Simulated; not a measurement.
# Sr2N4H8, r2SCAN: a self-consistent calculation at fixed positions

Program: an electronic-structure code (development build), plane waves with its own PAW datasets. The cell is strained, with displaced atoms. It was generated, and needn't be a real material.

## Input

Lengths are in Å, energies in eV and positions fractional. Keys for the starting density, mixing and convergence are left out.

```yaml
crystal:
  lattice:
    - [0.070248, 5.354154, -0.00757]
    - [5.244734, 0.070248, -0.023031]
    - [2.680539, 2.719777, -5.422713]
  atoms:
    - { symbol: Sr, position: [0.997416, 0.995465, 0.00174] }
    - { symbol: Sr, position: [0.747049, 0.2517, 0.503394] }
    - { symbol: "N", position: [0.236272, 0.233634, 0.51882] }
    - { symbol: "N", position: [0.98891, 0.492558, 0.021724] }
    - { symbol: "N", position: [0.510115, 0.00775, 0.983735] }
    - { symbol: "N", position: [0.757845, 0.760549, 0.47978] }
    - { symbol: H, position: [0.862907, 0.704129, 0.595787] }
    - { symbol: H, position: [0.453511, 0.790966, 0.100489] }
    - { symbol: H, position: [0.541155, 0.698388, 0.602089] }
    - { symbol: H, position: [0.447182, 0.11194, 0.102054] }
    - { symbol: H, position: [0.886145, 0.553003, 0.901277] }
    - { symbol: H, position: [0.300115, 0.139601, 0.404584] }
    - { symbol: H, position: [0.213957, 0.557882, 0.898033] }
    - { symbol: H, position: [0.297746, 0.45662, 0.401958] }
kpoints:
  mp_grid: { grid: [4, 4, 4], shift: [0.0, 0.0, 0.0] }
magnetization:
  spin_polarized: false
scf:
  occupations: { method: fermi_dirac, width: 0.0398 }
  lower_state_search: "off"
hamiltonian:
  pseudopotentials: { kind: paw }
  xc: r2scan
basis:
  ecutwfc: 500
```

## Result

- Free energy: -8785.5476 eV per cell, -627.5391 eV per atom (its zero depends on the PAW datasets)
- Energy extrapolated to zero smearing: -8785.5476 eV per cell
- Valence electrons: 48
- k-points at the start of the run: 36
- Spin: not polarised

Electrons near each atom are the smooth valence density's integral over a sphere (radii in Å: Sr 1.40, N 1.02, H 0.66). The spheres may overlap, only waves up to 11 Å⁻¹ are summed, and the values aren't ionic charges.

| Atom | Electrons |
|---|---|
| Sr 1 | 8.10 |
| Sr 2 | 8.09 |
| N 3 | 5.24 |
| N 4 | 5.13 |
| N 5 | 5.20 |
| N 6 | 5.19 |
| H 7 | 0.87 |
| H 8 | 0.94 |
| H 9 | 0.90 |
| H 10 | 0.88 |
| H 11 | 0.85 |
| H 12 | 0.99 |
| H 13 | 0.84 |
| H 14 | 0.89 |

Long-wave Fourier components of the smooth valence density, as the integral over the cell of the density times exp(-iG·r), in electrons:

| h k l | d, Å | Re | Im |
|---|---|---|---|
| 0 0 1 | 5.407 | -0.04 | -0.10 |
| 1 0 1 | 4.802 | 6.20 | -6.16 |
| 1 0 0 | 4.792 | 6.20 | 6.45 |
| 0 1 1 | 4.734 | 6.25 | 6.53 |
| 0 1 0 | 4.702 | 6.41 | -5.87 |
| 1 1 1 | 3.796 | 0.05 | 0.78 |
| 1 -1 0 | 3.697 | 0.07 | -0.30 |
| 1 1 2 | 3.119 | -6.96 | -0.11 |
| 1 1 0 | 3.095 | -6.85 | -0.02 |
| 1 -1 -1 | 3.058 | -6.82 | 0.11 |
| 1 -1 1 | 3.046 | -6.80 | -0.01 |
| 1 0 2 | 2.994 | 4.58 | 4.47 |
| 1 0 -1 | 2.986 | 4.49 | -4.26 |
| 0 1 2 | 2.982 | 4.38 | -4.41 |

This state isn't known to be the ground state.
